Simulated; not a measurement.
# YbC2N2, revPBE: a self-consistent calculation at fixed positions

Program: an electronic-structure code (development build), plane waves with its own PAW datasets. The system is an isolated atom, molecule or cluster in a periodic box.

## Input

Lengths are in Å, energies in eV and positions fractional. Keys for the starting density, mixing and convergence are left out.

```yaml
crystal:
  lattice:
    - [16.768438, 0.0, 0.0]
    - [0.0, 16.768438, 0.0]
    - [0.0, 0.0, 16.768438]
  atoms:
    - { symbol: Yb, position: [0.5, 0.5, 0.5] }
    - { symbol: C, position: [0.5, 0.5, 0.648589719] }
    - { symbol: "N", position: [0.5, 0.5, 0.7177673] }
    - { symbol: C, position: [0.5, 0.5, 0.351410281] }
    - { symbol: "N", position: [0.5, 0.5, 0.2822327] }
kpoints:
  mp_grid: { grid: [1, 1, 1], shift: [0.0, 0.0, 0.0] }
magnetization:
  spin_polarized: false
scf:
  occupations: { method: gaussian, width: 0.0415 }
  lower_state_search: "off"
hamiltonian:
  pseudopotentials: { kind: paw }
  xc: revpbe
basis:
  ecutwfc: 420
```

## Result

- Free energy: -15075.4505 eV per cell, -3015.0901 eV per atom (its zero depends on the PAW datasets)
- Energy extrapolated to zero smearing: -15075.4505 eV per cell
- Valence electrons: 42
- k-points at the start of the run: 1
- Spin: not polarised

Electrons near each atom are the smooth valence density's integral over a sphere (radii in Å: Yb 1.40, C 1.06, N 1.02). The spheres may overlap, only waves up to 11 Å⁻¹ are summed, and the values aren't ionic charges.

| Atom | Electrons |
|---|---|
| Yb 1 | 21.97 |
| C 2 | 4.61 |
| N 3 | 5.22 |
| C 4 | 4.61 |
| N 5 | 5.22 |

Long-wave Fourier components of the smooth valence density, as its integral over the cell times exp(-iG·r), in electrons:

| h k l | d, Å | Re | Im |
|---|---|---|---|
| 0 0 1 | 16.768 | -29.6 | 0.00 |
| 0 1 0 | 16.768 | -41.4 | 0.00 |
| 1 0 0 | 16.768 | -41.4 | 0.00 |
| 0 1 1 | 11.857 | 29.2 | 0.00 |
| 0 1 -1 | 11.857 | 29.2 | 0.00 |
| 1 0 1 | 11.857 | 29.2 | 0.00 |
| 1 0 -1 | 11.857 | 29.2 | 0.00 |
| 1 1 0 | 11.857 | 40.8 | 0.00 |
| 1 -1 0 | 11.857 | 40.8 | 0.00 |
| 1 1 1 | 9.681 | -28.9 | 0.00 |
| 1 1 -1 | 9.681 | -28.9 | 0.00 |
| 1 -1 1 | 9.681 | -28.9 | 0.00 |
| 1 -1 -1 | 9.681 | -28.9 | 0.00 |
| 0 0 2 | 8.384 | 10.3 | 0.00 |

This state isn't known to be the ground state.
